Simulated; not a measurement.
# Tm2Rh4, PBE: a self-consistent calculation at fixed positions

Program: an electronic-structure code (development build), plane waves with its own PAW datasets. The cell is a known structure type with other elements put in, at an estimated volume. It was generated, and needn't be a real material.

## Input

Lengths are in Å, energies in eV and positions fractional. Keys for the starting density, mixing and convergence are left out.

```yaml
crystal:
  lattice:
    - [0.0, 3.692367, 3.692367]
    - [3.692367, 0.0, 3.692367]
    - [3.692367, 3.692367, 0.0]
  atoms:
    - { symbol: Tm, position: [0.0, 0.0, 0.0] }
    - { symbol: Tm, position: [0.25, 0.25, 0.25] }
    - { symbol: Rh, position: [0.625, 0.625, 0.625] }
    - { symbol: Rh, position: [0.125, 0.625, 0.625] }
    - { symbol: Rh, position: [0.625, 0.625, 0.125] }
    - { symbol: Rh, position: [0.625, 0.125, 0.625] }
kpoints:
  mp_grid: { grid: [4, 4, 4], shift: [0.0, 0.0, 0.0] }
magnetization:
  spin_polarized: false
scf:
  occupations: { method: fermi_dirac }
  lower_state_search: "off"
hamiltonian:
  pseudopotentials: { kind: paw }
  xc: pbe
basis:
  ecutwfc: 420
```

## Result

- Free energy: -51437.6368 eV per cell, -8572.9395 eV per atom (its zero depends on the PAW datasets)
- Energy extrapolated to zero smearing: -51437.1942 eV per cell
- Valence electrons: 114
- k-points at the start of the run: 8
- Spin: not polarised

Electrons near each atom are the smooth valence density's integral over a sphere (radii in Å: Tm 1.40, Rh 1.40). The spheres may overlap, only waves up to 11 Å⁻¹ are summed, and the values aren't ionic charges.

| Atom | Electrons |
|---|---|
| Tm 1 | 20.97 |
| Tm 2 | 20.97 |
| Rh 3 | 16.50 |
| Rh 4 | 16.50 |
| Rh 5 | 16.50 |
| Rh 6 | 16.50 |

Long-wave Fourier components of the smooth valence density, as its integral over the cell times exp(-iG·r), in electrons:

| h k l | d, Å | Re | Im |
|---|---|---|---|
| 0 1 0 | 4.264 | -0.33 | 0.33 |
| 1 0 0 | 4.264 | -0.33 | 0.33 |
| 0 0 1 | 4.264 | -0.33 | 0.33 |
| 1 1 1 | 4.264 | -0.33 | -0.33 |
| 1 -1 0 | 2.611 | 28.7 | 0.00 |
| 0 1 -1 | 2.611 | 28.7 | 0.00 |
| 1 0 -1 | 2.611 | 28.7 | 0.00 |
| 1 1 2 | 2.611 | 28.7 | 0.00 |
| 1 2 1 | 2.611 | 28.7 | 0.00 |
| 2 1 1 | 2.611 | 28.7 | 0.00 |
| 1 -1 1 | 2.227 | 23.8 | -23.8 |
| 1 -1 -1 | 2.227 | 23.8 | 23.8 |
| 0 1 2 | 2.227 | 23.8 | 23.8 |
| 0 2 1 | 2.227 | 23.8 | 23.8 |

This state isn't known to be the ground state.
